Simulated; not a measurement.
# Ba2O6NaOs, PBE0: a self-consistent calculation at fixed positions

Program: an electronic-structure code (development build), plane waves with its own PAW datasets. The cell matches entry 1535159 of the Crystallography Open Database, at 1.037 times its volume per atom.

## Input

Lengths are in Å, energies in eV and positions fractional. Keys for the starting density, mixing and convergence are left out.

```yaml
crystal:
  lattice:
    - [0.0, 4.193619, 4.193619]
    - [4.193619, 0.0, 4.193619]
    - [4.193619, 4.193619, 0.0]
  atoms:
    - { symbol: Ba, position: [0.25, 0.25, 0.25] }
    - { symbol: Ba, position: [0.75, 0.75, 0.75] }
    - { symbol: O, position: [0.7744, 0.2256, 0.2256] }
    - { symbol: O, position: [0.2256, 0.7744, 0.2256] }
    - { symbol: O, position: [0.2256, 0.7744, 0.7744] }
    - { symbol: O, position: [0.7744, 0.2256, 0.7744] }
    - { symbol: O, position: [0.2256, 0.2256, 0.7744] }
    - { symbol: O, position: [0.7744, 0.7744, 0.2256] }
    - { symbol: Na, position: [0.5, 0.5, 0.5] }
    - { symbol: Os, position: [0.0, 0.0, 0.0] }
kpoints:
  mp_grid: { grid: [2, 2, 2], shift: [0, 0, 0] }
magnetization:
  spin_polarized: false
scf:
  occupations: { method: cold, width: 0.0168 }
hamiltonian:
  pseudopotentials: { kind: paw }
  xc: pbe0
basis:
  ecutwfc: 420
```

## Result

The hybrid ran on the mesh above. Its free energy and density were then corrected to a 4×4×4 mesh, by adding the change that a PBE run showed between the two meshes.

- Free energy: -28184.0395 eV per cell, -2818.4040 eV per atom (its zero depends on the PAW datasets)
- Valence electrons: 81
- k-points at the start of the run: 3
- Spin: not polarised

Electrons near each atom are the smooth valence density's integral over a sphere (radii in Å: Ba 1.40, O 0.95, Na 1.40, Os 1.40). The spheres may overlap, only waves up to 11 Å⁻¹ are summed, and the values aren't ionic charges.

| Atom | Electrons |
|---|---|
| Ba 1 | 7.32 |
| Ba 2 | 7.32 |
| O 3 | 5.71 |
| O 4 | 5.71 |
| O 5 | 5.71 |
| O 6 | 5.71 |
| O 7 | 5.71 |
| O 8 | 5.71 |
| Na 9 | 8.56 |
| Os 10 | 16.01 |

Long-wave Fourier components of the smooth valence density, as its integral over the cell times exp(-iG·r), in electrons:

| h k l | d, Å | Re | Im |
|---|---|---|---|
| 0 0 1 | 4.842 | 9.41 | 0.00 |
| 0 1 0 | 4.842 | 9.41 | 0.00 |
| 1 0 0 | 4.842 | 9.41 | 0.00 |
| 1 1 1 | 4.842 | 9.41 | 0.00 |
| 0 1 1 | 4.194 | 18.9 | 0.00 |
| 1 0 1 | 4.194 | 18.9 | 0.00 |
| 1 1 0 | 4.194 | 18.9 | 0.00 |
| 1 2 1 | 2.965 | 13.8 | 0.00 |
| 2 1 1 | 2.965 | 13.8 | 0.00 |
| 0 1 -1 | 2.965 | 13.8 | 0.00 |
| 1 0 -1 | 2.965 | 13.8 | 0.00 |
| 1 1 2 | 2.965 | 13.8 | 0.00 |
| 1 -1 0 | 2.965 | 13.8 | 0.00 |
| 0 1 2 | 2.529 | -0.12 | 0.00 |

This state isn't known to be the ground state.
